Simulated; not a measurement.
# Ta4Sb2, a composed functional: a self-consistent calculation at fixed positions

Program: an electronic-structure code (development build), plane waves with its own PAW datasets. The cell is a known structure type with other elements put in, then strained and with its atoms displaced. It was generated, and needn't be a real material.

## Input

Lengths are in Å, energies in eV and positions fractional. Keys for the starting density, mixing and convergence are left out.

```yaml
crystal:
  lattice:
    - [0.19296, 4.324256, 0.09827]
    - [4.207362, 0.19296, -0.088431]
    - [2.354013, 2.087638, -7.655922]
  atoms:
    - { symbol: Ta, position: [0.510326, 0.9518, 0.999594] }
    - { symbol: Ta, position: [0.030228, 0.503683, 0.98085] }
    - { symbol: Ta, position: [0.269421, 0.308202, 0.365167] }
    - { symbol: Ta, position: [0.645479, 0.621478, 0.66885] }
    - { symbol: Sb, position: [0.151942, 0.165882, 0.714238] }
    - { symbol: Sb, position: [0.928504, 0.894645, 0.237801] }
kpoints:
  mp_grid: { grid: [4, 5, 3], shift: [0.5, 0.5, 0.5] }
magnetization:
  spin_polarized: false
scf:
  occupations: { method: gaussian, width: 0.0114 }
  lower_state_search: "off"
hamiltonian:
  pseudopotentials: { kind: paw }
  xc: { exchange: r2scan, correlation: pbe }
basis:
  ecutwfc: 500
```

## Result

- Free energy: -52762.3403 eV per cell, -8793.7234 eV per atom (its zero depends on the PAW datasets)
- Energy extrapolated to zero smearing: -52762.3401 eV per cell
- Valence electrons: 82
- k-points at the start of the run: 30
- Spin: not polarised

Electrons near each atom are the smooth valence density's integral over a sphere (radii in Å: Ta 1.40, Sb 1.40). The spheres may overlap, only waves up to 11 Å⁻¹ are summed, and the values aren't ionic charges.

| Atom | Electrons |
|---|---|
| Ta 1 | 11.08 |
| Ta 2 | 11.12 |
| Ta 3 | 10.86 |
| Ta 4 | 10.84 |
| Sb 5 | 13.37 |
| Sb 6 | 13.33 |

Long-wave Fourier components of the smooth valence density, as its integral over the cell times exp(-iG·r), in electrons:

| h k l | d, Å | Re | Im |
|---|---|---|---|
| 0 0 1 | 7.649 | 7.81 | 2.56 |
| 1 0 0 | 4.199 | 9.77 | -7.19 |
| 1 0 1 | 4.095 | 3.52 | -2.89 |
| 0 1 1 | 4.089 | 8.79 | 0.51 |
| 0 1 0 | 3.998 | 4.22 | -1.97 |
| 0 0 2 | 3.825 | -8.83 | -2.96 |
| 1 0 -1 | 3.371 | 0.42 | 8.96 |
| 0 1 2 | 3.311 | -0.77 | -0.94 |
| 1 0 2 | 3.216 | -2.03 | 0.73 |
| 0 1 -1 | 3.170 | -1.31 | 12.6 |
| 1 1 1 | 3.152 | 16.8 | -1.13 |
| 1 1 0 | 2.916 | -18.2 | -3.62 |
| 1 1 2 | 2.912 | -22.4 | -3.38 |
| 1 -1 0 | 2.875 | 17.1 | 2.78 |

This state isn't known to be the ground state.
